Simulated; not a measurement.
# Ce2Si4Cr3AsC2, PBE: a self-consistent calculation at fixed positions

Program: an electronic-structure code (development build), plane waves with its own PAW datasets. The cell is a crystal's, with a point defect. It was generated, and needn't be a real material.

## Input

Lengths are in Å, energies in eV and positions fractional. Keys for the starting density, mixing and convergence are left out.

```yaml
crystal:
  lattice:
    - [4.084718, 0.025136, -5.374306]
    - [0.02055, 4.142323, -0.003482]
    - [4.158212, 0.015964, 5.430104]
  atoms:
    - { symbol: Ce, position: [0.000144, 0.999636, 0.999064] }
    - { symbol: Ce, position: [0.494304, 0.994027, 0.494715] }
    - { symbol: Si, position: [0.137021, 0.49863, 0.358548] }
    - { symbol: Si, position: [0.636353, 0.506658, 0.858227] }
    - { symbol: Si, position: [0.361294, 0.507142, 0.133992] }
    - { symbol: Si, position: [0.861704, 0.499986, 0.633706] }
    - { symbol: Cr, position: [0.247317, 0.498559, 0.746852] }
    - { symbol: Cr, position: [0.752266, 0.507082, 0.250545] }
    - { symbol: Cr, position: [0.00612, 0.005518, 0.50391] }
    - { symbol: As, position: [0.493931, 0.001153, 0.994503] }
    - { symbol: C, position: [0.253797, 0.010296, 0.752418] }
    - { symbol: C, position: [0.755861, 0.985982, 0.252124] }
kpoints:
  mp_grid: { grid: [3, 4, 3], shift: [0.5, 0.0, 0.5] }
magnetization:
  spin_polarized: false
scf:
  occupations: { method: fermi_dirac }
  lower_state_search: "off"
hamiltonian:
  pseudopotentials: { kind: paw }
  xc: pbe
basis:
  ecutwfc: 420
```

## Result

- Free energy: -31187.4626 eV per cell, -2598.9552 eV per atom (its zero depends on the PAW datasets)
- Energy extrapolated to zero smearing: -31187.2495 eV per cell
- Valence electrons: 105
- k-points at the start of the run: 19
- Spin: not polarised

Electrons near each atom are the smooth valence density's integral over a sphere (radii in Å: Ce 1.40, Si 1.40, Cr 1.40, As 1.40, C 1.06). The spheres may overlap, only waves up to 11 Å⁻¹ are summed, and the values aren't ionic charges.

| Atom | Electrons |
|---|---|
| Ce 1 | 9.35 |
| Ce 2 | 9.35 |
| Si 3 | 3.54 |
| Si 4 | 3.54 |
| Si 5 | 3.58 |
| Si 6 | 3.53 |
| Cr 7 | 13.79 |
| Cr 8 | 13.78 |
| Cr 9 | 13.74 |
| As 10 | 14.50 |
| C 11 | 3.87 |
| C 12 | 3.78 |

Long-wave Fourier components of the smooth valence density, as its integral over the cell times exp(-iG·r), in electrons:

| h k l | d, Å | Re | Im |
|---|---|---|---|
| 0 0 1 | 6.596 | 0.48 | 0.51 |
| 1 0 0 | 6.510 | -0.33 | -1.37 |
| 1 0 -1 | 5.402 | -37.3 | 0.33 |
| 0 1 0 | 4.142 | 12.4 | 0.45 |
| 1 0 1 | 4.121 | 11.2 | 0.07 |
| 0 1 1 | 3.519 | 1.86 | 0.65 |
| 1 1 0 | 3.509 | -1.89 | -1.60 |
| 0 1 -1 | 3.497 | -0.14 | -0.30 |
| 1 -1 0 | 3.481 | 0.11 | -0.45 |
| 1 0 -2 | 3.317 | -0.54 | 0.55 |
| 0 0 2 | 3.298 | 5.12 | 0.42 |
| 1 1 -1 | 3.290 | 3.94 | 0.29 |
| 1 -1 -1 | 3.284 | 3.89 | -0.20 |
| 2 0 -1 | 3.284 | 0.21 | 0.71 |

This state isn't known to be the ground state.
